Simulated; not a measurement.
# CH4, a composed functional: a self-consistent calculation at fixed positions

Program: an electronic-structure code (development build), plane waves with its own PAW datasets. The system is an isolated atom, molecule or cluster in a periodic box.

## Input

Lengths are in Å, energies in eV and positions fractional. Keys for the starting density, mixing and convergence are left out.

```yaml
crystal:
  lattice:
    - [12.431954, 0.0, 0.0]
    - [0.0, 12.39557, 0.0]
    - [0.0, 0.0, 12.417274]
  atoms:
    - { symbol: C, position: [0.482780636, 0.495226449, 0.512749571] }
    - { symbol: H, position: [0.472699643, 0.474885898, 0.43369738] }
    - { symbol: H, position: [0.458647111, 0.43445676, 0.56630262] }
    - { symbol: H, position: [0.433185249, 0.56554324, 0.52666519] }
    - { symbol: H, position: [0.566814751, 0.517463106, 0.526658548] }
kpoints:
  mp_grid: { grid: [1, 1, 1], shift: [0.0, 0.0, 0.0] }
magnetization:
  spin_polarized: false
scf:
  occupations: { method: fermi_dirac }
  lower_state_search: "off"
hamiltonian:
  pseudopotentials: { kind: paw }
  xc: { exchange: r2scan, correlation: pbe }
basis:
  ecutwfc: 500
```

## Result

- Free energy: -317.1288 eV per cell, -63.4258 eV per atom (its zero depends on the PAW datasets)
- Energy extrapolated to zero smearing: -317.1288 eV per cell
- Valence electrons: 8
- k-points at the start of the run: 1
- Spin: not polarised

Electrons near each atom are the smooth valence density's integral over a sphere (radii in Å: C 1.06, H 0.66). The spheres may overlap, only waves up to 11 Å⁻¹ are summed, and the values aren't ionic charges.

| Atom | Electrons |
|---|---|
| C 1 | 4.75 |
| H 2 | 0.97 |
| H 3 | 0.93 |
| H 4 | 0.89 |
| H 5 | 0.87 |

Long-wave Fourier components of the smooth valence density, as its integral over the cell times exp(-iG·r), in electrons:

| h k l | d, Å | Re | Im |
|---|---|---|---|
| 1 0 0 | 12.432 | -7.55 | -0.83 |
| 0 0 1 | 12.417 | -7.58 | 0.64 |
| 0 1 0 | 12.396 | -7.60 | -0.16 |
| 1 0 1 | 8.786 | 7.22 | 0.19 |
| 1 0 -1 | 8.786 | 7.09 | 1.36 |
| 1 1 0 | 8.778 | 7.16 | 0.94 |
| 1 -1 0 | 8.778 | 7.20 | 0.58 |
| 0 1 1 | 8.773 | 7.23 | -0.46 |
| 0 1 -1 | 8.773 | 7.19 | 0.71 |
| 1 1 1 | 7.168 | -6.87 | -0.33 |
| 1 1 -1 | 7.168 | -6.73 | -1.38 |
| 1 -1 1 | 7.168 | -6.86 | -0.02 |
| 1 -1 -1 | 7.168 | -6.79 | -1.11 |
| 2 0 0 | 6.216 | 6.34 | 1.50 |

This state isn't known to be the ground state.
